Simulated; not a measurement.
# Sb2O8Ni4N, r2SCAN +U: a self-consistent calculation at fixed positions

Program: an electronic-structure code (development build), plane waves with its own PAW datasets. The cell is a crystal's, with a point defect. It was generated, and needn't be a real material.

## Input

Lengths are in Å, energies in eV and positions fractional. Keys for the starting density, mixing and convergence are left out.

```yaml
crystal:
  lattice:
    - [0.00446, 4.307763, 4.338606]
    - [4.329267, -0.008193, 4.351259]
    - [4.327222, 4.318371, -0.006148]
  atoms:
    - { symbol: Sb, position: [0.007452, 0.990514, 0.997952] }
    - { symbol: Sb, position: [0.24547, 0.246194, 0.244818] }
    - { symbol: O, position: [0.372197, 0.378715, 0.366967] }
    - { symbol: O, position: [0.38218, 0.876599, 0.8669] }
    - { symbol: O, position: [0.399857, 0.349365, 0.879158] }
    - { symbol: O, position: [0.866553, 0.38469, 0.875828] }
    - { symbol: O, position: [0.883213, 0.377022, 0.364234] }
    - { symbol: O, position: [0.860781, 0.875616, 0.883159] }
    - { symbol: O, position: [0.364238, 0.875581, 0.376561] }
    - { symbol: O, position: [0.876697, 0.865615, 0.384839] }
    - { symbol: Ni, position: [0.631416, 0.63027, 0.623639] }
    - { symbol: Ni, position: [0.123878, 0.623291, 0.635899] }
    - { symbol: Ni, position: [0.628426, 0.618171, 0.132502] }
    - { symbol: Ni, position: [0.62743, 0.1117, 0.627661] }
    - { symbol: "N", position: [0.200221, 0.636664, 0.936687] }
  symmetry: { detect: false, time_reversal: true }
kpoints:
  mp_grid: { grid: [4, 4, 4], shift: [0.5, 0.5, 0.5] }
magnetization:
  spin_polarized: true
scf:
  occupations: { method: fermi_dirac }
  lower_state_search: "off"
hamiltonian:
  pseudopotentials: { kind: paw }
  xc: r2scan
  hubbard:
    projectors: all-electron-ortho-atomic
    sites: [{ species: Ni, l: d, u: 3.95, j: 0.82 }]
total_charge: -2
basis:
  ecutwfc: 500
```

## Result

- Free energy: -41270.8080 eV per cell, -2751.3872 eV per atom (its zero depends on the PAW datasets)
- Energy extrapolated to zero smearing: -41270.7612 eV per cell
- Valence electrons: 157
- k-points at the start of the run: 32
- Spin: collinear
- Total spin moment of the cell: about 3.8 μB

Electrons near each atom are the smooth valence density's integral over a sphere (radii in Å: Sb 1.40, O 0.95, Ni 1.38, N 1.02). The spheres may overlap, only waves up to 11 Å⁻¹ are summed, and the values aren't ionic charges. The spin moments are the program's own, from other spheres that don't overlap.

| Atom | Electrons | Spin moment, μB |
|---|---|---|
| Sb 1 | 14.32 | -0.01 |
| Sb 2 | 14.64 | -0.02 |
| O 3 | 5.82 | -0.01 |
| O 4 | 5.89 | 0.06 |
| O 5 | 5.92 | 0.10 |
| O 6 | 5.81 | 0.02 |
| O 7 | 5.90 | 0.00 |
| O 8 | 5.88 | 0.11 |
| O 9 | 5.86 | 0.03 |
| O 10 | 5.84 | 0.00 |
| Ni 11 | 17.45 | 1.53 |
| Ni 12 | 17.55 | 1.35 |
| Ni 13 | 17.43 | 1.57 |
| Ni 14 | 17.48 | -1.52 |
| N 15 | 5.09 | 0.48 |

Long-wave Fourier components of the smooth valence density, as its integral over the cell times exp(-iG·r), in electrons:

| h k l | d, Å | Re | Im |
|---|---|---|---|
| 0 1 0 | 5.009 | -12.5 | 15.6 |
| 0 0 1 | 5.006 | -5.64 | 12.6 |
| 1 1 1 | 4.996 | -10.8 | -6.87 |
| 1 0 0 | 4.990 | -8.69 | 7.67 |
| 1 1 0 | 4.348 | -0.98 | 3.26 |
| 0 1 1 | 4.326 | -6.06 | 2.13 |
| 1 0 1 | 4.317 | 1.45 | -4.17 |
| 0 1 -1 | 3.070 | 17.0 | -0.44 |
| 1 2 1 | 3.069 | 14.8 | -0.34 |
| 1 0 -1 | 3.064 | 17.5 | -3.58 |
| 2 1 1 | 3.057 | 21.0 | 2.71 |
| 1 1 2 | 3.057 | 16.9 | 6.17 |
| 1 -1 0 | 3.055 | 13.9 | -0.79 |
| 1 2 0 | 2.623 | 21.4 | 26.5 |

This state isn't known to be the ground state.
